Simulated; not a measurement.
# Sc6Co2C8, PBE: a self-consistent calculation at fixed positions

Program: an electronic-structure code (development build), plane waves with its own PAW datasets. The cell is strained, with displaced atoms. It was generated, and needn't be a real material.

## Input

Lengths are in Å, energies in eV and positions fractional. Keys for the starting density, mixing and convergence are left out.

```yaml
crystal:
  lattice:
    - [3.274918, 4.19588, -0.09863]
    - [3.416537, -4.305438, -0.00361]
    - [1.728056, 2.163077, -6.180487]
  atoms:
    - { symbol: Sc, position: [0.247665, 0.260636, 0.975382] }
    - { symbol: Sc, position: [0.757289, 0.773992, 0.984777] }
    - { symbol: Sc, position: [0.699621, 0.023542, 0.643998] }
    - { symbol: Sc, position: [0.189232, 0.486895, 0.609112] }
    - { symbol: Sc, position: [0.294615, 0.995065, 0.372145] }
    - { symbol: Sc, position: [0.802795, 0.488053, 0.393315] }
    - { symbol: Co, position: [0.746729, 0.25881, 0.96847] }
    - { symbol: Co, position: [0.243199, 0.752125, 0.004942] }
    - { symbol: C, position: [0.448467, 0.41654, 0.265865] }
    - { symbol: C, position: [0.980351, 0.899006, 0.224557] }
    - { symbol: C, position: [0.799445, 0.072739, 0.245529] }
    - { symbol: C, position: [0.320015, 0.591496, 0.246682] }
    - { symbol: C, position: [0.023384, 0.083133, 0.781169] }
    - { symbol: C, position: [0.553025, 0.594757, 0.758475] }
    - { symbol: C, position: [0.710678, 0.431424, 0.747752] }
    - { symbol: C, position: [0.234733, 0.922489, 0.727697] }
kpoints:
  mp_grid: { grid: [4, 4, 3], shift: [0.5, 0.0, 0.0] }
magnetization:
  spin_polarized: false
scf:
  occupations: { method: fermi_dirac }
  lower_state_search: "off"
hamiltonian:
  pseudopotentials: { kind: paw }
  xc: pbe
basis:
  ecutwfc: 420
```

## Result

- Free energy: -25079.1219 eV per cell, -1567.4451 eV per atom (its zero depends on the PAW datasets)
- Energy extrapolated to zero smearing: -25079.0193 eV per cell
- Valence electrons: 132
- k-points at the start of the run: 24
- Spin: not polarised

Electrons near each atom are the smooth valence density's integral over a sphere (radii in Å: Sc 1.40, Co 1.39, C 1.06). The spheres may overlap, only waves up to 11 Å⁻¹ are summed, and the values aren't ionic charges.

| Atom | Electrons |
|---|---|
| Sc 1 | 10.13 |
| Sc 2 | 10.22 |
| Sc 3 | 10.04 |
| Sc 4 | 10.00 |
| Sc 5 | 9.91 |
| Sc 6 | 9.87 |
| Co 7 | 17.43 |
| Co 8 | 17.41 |
| C 9 | 4.27 |
| C 10 | 4.20 |
| C 11 | 4.00 |
| C 12 | 4.28 |
| C 13 | 4.28 |
| C 14 | 4.35 |
| C 15 | 4.45 |
| C 16 | 4.02 |

Long-wave Fourier components of the smooth valence density, as its integral over the cell times exp(-iG·r), in electrons:

| h k l | d, Å | Re | Im |
|---|---|---|---|
| 0 0 1 | 6.128 | 23.5 | 5.69 |
| 0 1 0 | 5.342 | 0.16 | -1.45 |
| 1 0 1 | 4.829 | -5.49 | 0.61 |
| 1 0 0 | 4.702 | 1.20 | 0.11 |
| 0 1 1 | 4.047 | 7.86 | 2.08 |
| 1 -1 1 | 4.042 | -16.2 | -0.73 |
| 0 1 -1 | 4.006 | -2.35 | 1.59 |
| 1 -1 0 | 3.986 | -15.7 | -0.50 |
| 1 0 2 | 3.265 | -1.95 | -2.90 |
| 1 1 1 | 3.251 | 15.2 | 1.54 |
| 1 1 0 | 3.201 | 19.0 | 0.33 |
| 1 0 -1 | 3.149 | 5.81 | 0.83 |
| 0 0 2 | 3.064 | 19.1 | 7.50 |
| 1 -1 2 | 2.978 | 3.53 | -1.32 |

This state isn't known to be the ground state.
